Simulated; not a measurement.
# Sr2GaTaO6, a composed functional: a self-consistent calculation at fixed positions

Program: an electronic-structure code (development build), plane waves with its own PAW datasets. The cell matches entry 2100516 of the Crystallography Open Database, at 0.987 times its volume per atom.

## Input

Lengths are in Å, energies in eV and positions fractional. Keys for the starting density, mixing and convergence are left out.

```yaml
crystal:
  lattice:
    - [0.0, 5.551022, 0.0]
    - [5.551022, 0.0, 0.0]
    - [2.775511, 2.775511, -3.93019]
  atoms:
    - { symbol: Sr, position: [0.75, 0.25, 0.5] }
    - { symbol: Sr, position: [0.25, 0.75, 0.5] }
    - { symbol: Ga, position: [0.0, 0.0, 0.0] }
    - { symbol: Ta, position: [0.5, 0.5, 0.0] }
    - { symbol: O, position: [0.2499, 0.2499, 0.5002] }
    - { symbol: O, position: [0.7501, 0.7501, 0.4998] }
    - { symbol: O, position: [0.2327, 0.2671, 0.0] }
    - { symbol: O, position: [0.2671, 0.7673, 0.0] }
    - { symbol: O, position: [0.7673, 0.7329, 0.0] }
    - { symbol: O, position: [0.7329, 0.2327, 0.0] }
kpoints:
  mp_grid: { grid: [4, 4, 5], shift: [0.0, 0.0, 0.5] }
magnetization:
  spin_polarized: false
scf:
  occupations: { method: fermi_dirac }
  lower_state_search: "off"
hamiltonian:
  pseudopotentials: { kind: paw }
  xc: { exchange: { b88: 0.33, rpw86: 0.67 }, correlation: lyp }
basis:
  ecutwfc: 420
```

## Result

- Free energy: -24380.7221 eV per cell, -2438.0722 eV per atom (its zero depends on the PAW datasets)
- Energy extrapolated to zero smearing: -24380.7221 eV per cell
- Valence electrons: 82
- k-points at the start of the run: 42
- Spin: not polarised

Electrons near each atom are the smooth valence density's integral over a sphere (radii in Å: Sr 1.40, Ga 1.40, Ta 1.40, O 0.95). The spheres may overlap, only waves up to 11 Å⁻¹ are summed, and the values aren't ionic charges.

| Atom | Electrons |
|---|---|
| Sr 1 | 8.05 |
| Sr 2 | 8.05 |
| Ga 3 | 13.04 |
| Ta 4 | 12.07 |
| O 5 | 5.81 |
| O 6 | 5.81 |
| O 7 | 5.81 |
| O 8 | 5.81 |
| O 9 | 5.81 |
| O 10 | 5.81 |

Long-wave Fourier components of the smooth valence density, as the integral over the cell of the density times exp(-iG·r), in electrons:

| h k l | d, Å | Re | Im |
|---|---|---|---|
| 0 1 0 | 4.534 | 1.57 | 0.00 |
| 0 1 1 | 4.534 | 1.57 | 0.00 |
| 1 0 0 | 4.534 | 1.57 | 0.00 |
| 1 0 1 | 4.534 | 1.57 | 0.00 |
| 0 0 1 | 3.930 | 16.6 | 0.00 |
| 1 1 1 | 3.925 | 16.4 | 0.00 |
| 1 -1 0 | 3.925 | 16.4 | 0.00 |
| 1 1 0 | 2.777 | 14.0 | 0.00 |
| 1 1 2 | 2.777 | 14.0 | 0.00 |
| 1 -1 1 | 2.777 | 14.0 | 0.00 |
| 1 -1 -1 | 2.777 | 14.0 | 0.00 |
| 0 2 1 | 2.776 | 14.6 | 0.00 |
| 2 0 1 | 2.776 | 14.6 | 0.00 |
| 0 1 2 | 2.369 | 3.17 | 0.00 |

This state isn't known to be the ground state.
